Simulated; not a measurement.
# Co4Ru4Sb4, r2SCAN: a self-consistent calculation at fixed positions

Program: an electronic-structure code (development build), plane waves with its own PAW datasets. The cell is a known structure type with other elements put in, then strained and with its atoms displaced. It was generated, and needn't be a real material.

## Input

Lengths are in Å, energies in eV and positions fractional. Keys for the starting density, mixing and convergence are left out.

```yaml
crystal:
  lattice:
    - [6.559621, -0.103357, 0.001423]
    - [-0.065423, 3.855423, 0.046056]
    - [0.001691, 0.08642, 7.502127]
  atoms:
    - { symbol: Co, position: [0.856408, 0.252918, 0.054948] }
    - { symbol: Co, position: [0.638641, 0.766693, 0.550493] }
    - { symbol: Co, position: [0.361021, 0.247465, 0.441975] }
    - { symbol: Co, position: [0.133831, 0.769365, 0.941937] }
    - { symbol: Ru, position: [0.979914, 0.239673, 0.68843] }
    - { symbol: Ru, position: [0.514744, 0.728479, 0.172955] }
    - { symbol: Ru, position: [0.481139, 0.23759, 0.819468] }
    - { symbol: Ru, position: [0.032084, 0.751459, 0.336041] }
    - { symbol: Sb, position: [0.249934, 0.241522, 0.115806] }
    - { symbol: Sb, position: [0.253638, 0.764092, 0.616173] }
    - { symbol: Sb, position: [0.741354, 0.245595, 0.37503] }
    - { symbol: Sb, position: [0.756164, 0.738791, 0.887144] }
kpoints:
  mp_grid: { grid: [3, 5, 3], shift: [0.5, 0.0, 0.5] }
magnetization:
  spin_polarized: false
scf:
  occupations: { method: fermi_dirac }
  lower_state_search: "off"
hamiltonian:
  pseudopotentials: { kind: paw }
  xc: r2scan
basis:
  ecutwfc: 500
```

## Result

- Free energy: -70081.2735 eV per cell, -5840.1061 eV per atom (its zero depends on the PAW datasets)
- Energy extrapolated to zero smearing: -70080.9714 eV per cell
- Valence electrons: 192
- k-points at the start of the run: 23
- Spin: not polarised

Electrons near each atom are the smooth valence density's integral over a sphere (radii in Å: Co 1.39, Ru 1.40, Sb 1.40). The spheres may overlap, only waves up to 11 Å⁻¹ are summed, and the values aren't ionic charges.

| Atom | Electrons |
|---|---|
| Co 1 | 16.95 |
| Co 2 | 16.88 |
| Co 3 | 16.94 |
| Co 4 | 16.92 |
| Ru 5 | 15.03 |
| Ru 6 | 15.13 |
| Ru 7 | 15.06 |
| Ru 8 | 15.08 |
| Sb 9 | 13.51 |
| Sb 10 | 13.55 |
| Sb 11 | 13.48 |
| Sb 12 | 13.53 |

Long-wave Fourier components of the smooth valence density, as its integral over the cell times exp(-iG·r), in electrons:

| h k l | d, Å | Re | Im |
|---|---|---|---|
| 0 0 1 | 7.501 | 0.51 | 0.16 |
| 1 0 0 | 6.557 | -0.73 | -0.85 |
| 1 0 1 | 4.939 | 14.0 | 3.94 |
| 1 0 -1 | 4.934 | 14.7 | -0.50 |
| 0 1 0 | 3.853 | 4.43 | -0.26 |
| 0 0 2 | 3.750 | 19.4 | 2.93 |
| 0 1 1 | 3.461 | -8.05 | 1.64 |
| 0 1 -1 | 3.395 | 4.30 | -4.88 |
| 1 -1 0 | 3.370 | 0.02 | -3.67 |
| 2 0 0 | 3.279 | -6.74 | -1.13 |
| 1 1 0 | 3.276 | 2.38 | -1.23 |
| 1 0 2 | 3.257 | -7.16 | 3.37 |
| 1 0 -2 | 3.254 | 7.29 | -1.69 |
| 1 -1 -1 | 3.098 | -6.56 | -0.97 |

This state isn't known to be the ground state.
